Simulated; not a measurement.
# Gd2Cu2Ga6, r2SCAN: a self-consistent calculation at fixed positions

Program: an electronic-structure code (development build), plane waves with its own PAW datasets. The cell matches entry 4344617 of the Crystallography Open Database, at 0.990 times its volume per atom.

## Input

Lengths are in Å, energies in eV and positions fractional. Keys for the starting density, mixing and convergence are left out.

```yaml
crystal:
  lattice:
    - [0.0, 0.0, 10.49884913]
    - [-4.10576201, 4.10576201, 0.0]
    - [2.05288101, 2.05288101, -5.24942456]
  atoms:
    - { symbol: Gd, position: [0.11609, 0.0, 0.0] }
    - { symbol: Gd, position: [0.61609, 0.5, 0.0] }
    - { symbol: Cu, position: [0.0141, 0.5, 0.0] }
    - { symbol: Cu, position: [0.5141, 0.0, 0.0] }
    - { symbol: Ga, position: [0.11627, 0.75, 0.5] }
    - { symbol: Ga, position: [0.61627, 0.25, 0.5] }
    - { symbol: Ga, position: [0.11627, 0.25, 0.5] }
    - { symbol: Ga, position: [0.61627, 0.75, 0.5] }
    - { symbol: Ga, position: [0.2359, 0.5, 0.0] }
    - { symbol: Ga, position: [0.7359, 0.0, 0.0] }
kpoints:
  mp_grid: { grid: [4, 3, 6], shift: [0.0, 0.0, 0.5] }
magnetization:
  spin_polarized: true
scf:
  occupations: { method: fermi_dirac }
hamiltonian:
  pseudopotentials: { kind: paw }
  xc: r2scan
basis:
  ecutwfc: 500
```

## Result

- Free energy: -54701.3879 eV per cell, -5470.1388 eV per atom (its zero depends on the PAW datasets)
- Energy extrapolated to zero smearing: -54701.3477 eV per cell
- Valence electrons: 152
- k-points at the start of the run: 24
- Spin: collinear
- Total spin moment of the cell: about 14.3 μB

Electrons near each atom are the smooth valence density's integral over a sphere (radii in Å: Gd 1.40, Cu 1.40, Ga 1.40). The spheres may overlap, only waves up to 11 Å⁻¹ are summed, and the values aren't ionic charges. The spin moments are the program's own, from other spheres that don't overlap.

| Atom | Electrons | Spin moment, μB |
|---|---|---|
| Gd 1 | 15.73 | 7.10 |
| Gd 2 | 15.73 | 7.10 |
| Cu 3 | 18.80 | -0.01 |
| Cu 4 | 18.80 | -0.01 |
| Ga 5 | 12.24 | -0.02 |
| Ga 6 | 12.24 | -0.02 |
| Ga 7 | 12.24 | -0.02 |
| Ga 8 | 12.24 | -0.02 |
| Ga 9 | 12.49 | -0.02 |
| Ga 10 | 12.49 | -0.02 |

Long-wave Fourier components of the smooth valence density, as its integral over the cell times exp(-iG·r), in electrons:

| h k l | d, Å | Re | Im |
|---|---|---|---|
| 2 0 -1 | 5.249 | 10.1 | 5.98 |
| 1 1 0 | 3.824 | -15.3 | 6.77 |
| 1 -1 -1 | 3.824 | -15.3 | 6.78 |
| 1 -1 0 | 3.824 | -15.3 | 6.77 |
| 1 1 -1 | 3.824 | -15.3 | 6.78 |
| 0 0 1 | 2.903 | 30.8 | 0.00 |
| 0 2 0 | 2.903 | 30.8 | 0.00 |
| 3 1 -2 | 2.663 | -32.8 | -24.3 |
| 3 1 -1 | 2.663 | -32.7 | -24.3 |
| 3 -1 -2 | 2.663 | -32.8 | -24.3 |
| 3 -1 -1 | 2.663 | -32.7 | -24.3 |
| 4 0 -2 | 2.625 | -9.16 | -15.0 |
| 2 0 0 | 2.541 | 15.6 | -57.9 |
| 2 0 -2 | 2.541 | 15.6 | -57.9 |

This state isn't known to be the ground state.
